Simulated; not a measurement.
# PLa, PBE: a self-consistent calculation at fixed positions

Program: an electronic-structure code (development build), plane waves with its own PAW datasets. The cell matches entry 9008659 of the Crystallography Open Database, at 1.049 times its volume per atom.

## Input

Lengths are in Å, energies in eV and positions fractional. Keys for the starting density, mixing and convergence are left out.

```yaml
crystal:
  lattice:
    - [0.0, 3.054514, 3.054514]
    - [3.054514, 0.0, 3.054514]
    - [3.054514, 3.054514, 0.0]
  atoms:
    - { symbol: P, position: [0.5, 0.5, 0.5] }
    - { symbol: La, position: [0.0, 0.0, 0.0] }
kpoints:
  mp_grid: { grid: [5, 5, 5], shift: [0.0, 0.0, 0.0] }
magnetization:
  spin_polarized: false
scf:
  occupations: { method: cold, width: 0.0578 }
  lower_state_search: "off"
hamiltonian:
  pseudopotentials: { kind: paw }
  xc: pbe
basis:
  ecutwfc: 420
```

## Result

- Free energy: -7008.9290 eV per cell, -3504.4645 eV per atom (its zero depends on the PAW datasets)
- Energy extrapolated to zero smearing: -7008.9286 eV per cell
- Valence electrons: 16
- k-points at the start of the run: 10
- Spin: not polarised

Electrons near each atom are the smooth valence density's integral over a sphere (radii in Å: P 1.39, La 1.40). The spheres may overlap, only waves up to 11 Å⁻¹ are summed, and the values aren't ionic charges.

| Atom | Electrons |
|---|---|
| P 1 | 4.50 |
| La 2 | 8.15 |

Long-wave Fourier components of the smooth valence density, as its integral over the cell times exp(-iG·r), in electrons:

| h k l | d, Å | Re | Im |
|---|---|---|---|
| 0 0 1 | 3.527 | 2.57 | 0.00 |
| 0 1 0 | 3.527 | 2.57 | 0.00 |
| 1 0 0 | 3.527 | 2.57 | 0.00 |
| 1 1 1 | 3.527 | 2.57 | 0.00 |
| 0 1 1 | 3.054 | 6.03 | 0.00 |
| 1 0 1 | 3.054 | 6.03 | 0.00 |
| 1 1 0 | 3.054 | 6.03 | 0.00 |
| 0 1 -1 | 2.160 | 2.37 | 0.00 |
| 1 0 -1 | 2.160 | 2.37 | 0.00 |
| 1 1 2 | 2.160 | 2.37 | 0.00 |
| 1 -1 0 | 2.160 | 2.37 | 0.00 |
| 1 2 1 | 2.160 | 2.37 | 0.00 |
| 2 1 1 | 2.160 | 2.37 | 0.00 |
| 0 1 2 | 1.842 | 0.98 | 0.00 |

This state isn't known to be the ground state.
